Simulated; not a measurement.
# O7Zn2V2, a composed functional +U: a self-consistent calculation at fixed positions

Program: an electronic-structure code (development build), plane waves with its own PAW datasets. The cell matches entry 1537547 of the Crystallography Open Database, at 0.979 times its volume per atom.

## Input

Lengths are in Å, energies in eV and positions fractional. Keys for the starting density, mixing and convergence are left out.

```yaml
crystal:
  lattice:
    - [3.44130759, 4.18939635, 0.0]
    - [3.44130759, -4.18939635, 0.0]
    - [1.56652865, 0.0, -4.74453083]
  atoms:
    - { symbol: O, position: [0.4091, 0.4091, 0.795] }
    - { symbol: O, position: [0.5909, 0.5909, 0.205] }
    - { symbol: O, position: [0.367, 0.0632, 0.2915] }
    - { symbol: O, position: [0.9368, 0.633, 0.7085] }
    - { symbol: O, position: [0.633, 0.9368, 0.7085] }
    - { symbol: O, position: [0.0632, 0.367, 0.2915] }
    - { symbol: Zn, position: [0.3158, 0.6842, 0.5] }
    - { symbol: Zn, position: [0.6842, 0.3158, 0.5] }
    - { symbol: V, position: [0.2174, 0.2174, 0.0951] }
    - { symbol: V, position: [0.7826, 0.7826, 0.9049] }
    - { symbol: O, position: [0.0, 0.0, 0.0] }
kpoints:
  mp_grid: { grid: [4, 4, 4], shift: [0.0, 0.0, 0.0] }
magnetization:
  spin_polarized: false
scf:
  occupations: { method: methfessel_paxton, width: 0.0168 }
  lower_state_search: "off"
hamiltonian:
  pseudopotentials: { kind: paw }
  xc: { exchange: { rpw86: 0.28, rpbe: 0.72 }, correlation: lyp }
  hubbard:
    projectors: all-electron-ortho-atomic
    sites: [{ species: V, l: d, u_eff: 2.6 }]
basis:
  ecutwfc: 420
```

## Result

- Free energy: -16504.1169 eV per cell, -1500.3743 eV per atom (its zero depends on the PAW datasets)
- Energy extrapolated to zero smearing: -16504.1169 eV per cell
- Valence electrons: 92
- k-points at the start of the run: 24
- Spin: not polarised

Electrons near each atom are the smooth valence density's integral over a sphere (radii in Å: O 0.95, Zn 1.40, V 1.40). The spheres may overlap, only waves up to 11 Å⁻¹ are summed, and the values aren't ionic charges.

| Atom | Electrons |
|---|---|
| O 1 | 5.83 |
| O 2 | 5.83 |
| O 3 | 5.84 |
| O 4 | 5.84 |
| O 5 | 5.84 |
| O 6 | 5.84 |
| Zn 7 | 11.27 |
| Zn 8 | 11.27 |
| V 9 | 15.80 |
| V 10 | 15.80 |
| O 11 | 5.90 |

Eigenvalues of the Hubbard occupation matrices (for one spin):

- V 9 3d: 0.28 0.30 0.33 0.36 0.38
- V 10 3d: 0.28 0.30 0.33 0.36 0.38

Long-wave Fourier components of the smooth valence density, as the integral over the cell of the density times exp(-iG·r), in electrons:

| h k l | d, Å | Re | Im |
|---|---|---|---|
| 0 1 0 | 5.153 | -4.88 | 0.00 |
| 1 0 0 | 5.153 | -4.88 | 0.00 |
| 0 0 1 | 4.745 | -0.07 | 0.00 |
| 1 -1 0 | 4.189 | 15.4 | 0.00 |
| 0 1 1 | 4.021 | -3.60 | 0.00 |
| 1 0 1 | 4.021 | -3.60 | 0.00 |
| 1 1 0 | 3.268 | -6.94 | 0.00 |
| 1 1 1 | 3.200 | -39.7 | 0.00 |
| 1 -1 1 | 3.140 | 34.2 | 0.00 |
| 1 -1 -1 | 3.140 | 34.2 | 0.00 |
| 0 1 -1 | 3.127 | 26.0 | 0.00 |
| 1 0 -1 | 3.127 | 26.0 | 0.00 |
| 0 2 0 | 2.577 | -11.6 | 0.00 |
| 2 0 0 | 2.577 | -11.6 | 0.00 |

This state isn't known to be the ground state.
